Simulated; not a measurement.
# Mn2Sb2S4Br2, r2SCAN: a self-consistent calculation at fixed positions

Program: an electronic-structure code (development build), plane waves with its own PAW datasets. The cell is disordered. It was generated, and needn't be a real material.

## Input

Lengths are in Å, energies in eV and positions fractional. Keys for the starting density, mixing and convergence are left out.

```yaml
crystal:
  lattice:
    - [6.096953, 0.181913, -0.532578]
    - [0.731051, 7.065318, 0.223802]
    - [-0.375139, 0.574433, 6.047618]
  atoms:
    - { symbol: Mn, position: [0.516858, 0.562044, 0.598879] }
    - { symbol: Sb, position: [0.46823, 0.010215, 0.658008] }
    - { symbol: Sb, position: [0.00407, 0.106966, 0.841917] }
    - { symbol: S, position: [0.08697, 0.507304, 0.339969] }
    - { symbol: S, position: [0.988266, 0.520474, 0.854043] }
    - { symbol: Br, position: [0.7721, 0.81342, 0.094369] }
    - { symbol: Br, position: [0.318827, 0.719971, 0.052902] }
    - { symbol: S, position: [0.328408, 0.214534, 0.19341] }
    - { symbol: S, position: [0.987093, 0.820009, 0.536139] }
    - { symbol: Mn, position: [0.813029, 0.20359, 0.288017] }
kpoints:
  mp_grid: { grid: [3, 3, 3], shift: [0.5, 0.5, 0.0] }
magnetization:
  spin_polarized: false
scf:
  occupations: { method: fermi_dirac }
  lower_state_search: "off"
hamiltonian:
  pseudopotentials: { kind: paw }
  xc: r2scan
basis:
  ecutwfc: 500
```

## Result

- Free energy: -30001.6175 eV per cell, -3000.1618 eV per atom (its zero depends on the PAW datasets)
- Energy extrapolated to zero smearing: -30001.4236 eV per cell
- Valence electrons: 98
- k-points at the start of the run: 14
- Spin: not polarised

Electrons near each atom are the smooth valence density's integral over a sphere (radii in Å: Mn 1.40, Sb 1.40, S 1.32, Br 1.40). The spheres may overlap, only waves up to 11 Å⁻¹ are summed, and the values aren't ionic charges.

| Atom | Electrons |
|---|---|
| Mn 1 | 13.59 |
| Sb 2 | 12.76 |
| Sb 3 | 12.77 |
| S 4 | 4.96 |
| S 5 | 4.98 |
| Br 6 | 6.02 |
| Br 7 | 6.02 |
| S 8 | 5.02 |
| S 9 | 5.01 |
| Mn 10 | 13.67 |

Long-wave Fourier components of the smooth valence density, as its integral over the cell times exp(-iG·r), in electrons:

| h k l | d, Å | Re | Im |
|---|---|---|---|
| 0 1 0 | 6.977 | 9.13 | -5.17 |
| 1 0 0 | 5.990 | 2.06 | 5.23 |
| 0 0 1 | 5.963 | -6.79 | 7.43 |
| 1 1 0 | 4.922 | 11.0 | -7.30 |
| 0 1 1 | 4.884 | -2.66 | 4.86 |
| 1 0 -1 | 4.619 | 7.73 | 5.06 |
| 0 1 -1 | 4.248 | 14.5 | -6.90 |
| 1 -1 0 | 4.243 | -1.30 | 13.8 |
| 1 0 1 | 3.919 | 23.0 | -11.0 |
| 1 1 -1 | 3.863 | -14.7 | 2.36 |
| 1 -1 -1 | 3.840 | -2.14 | -6.02 |
| 1 1 1 | 3.732 | 7.97 | -4.58 |
| 0 2 0 | 3.489 | 5.98 | -23.5 |
| 1 2 0 | 3.232 | -11.2 | -7.88 |

This state isn't known to be the ground state.
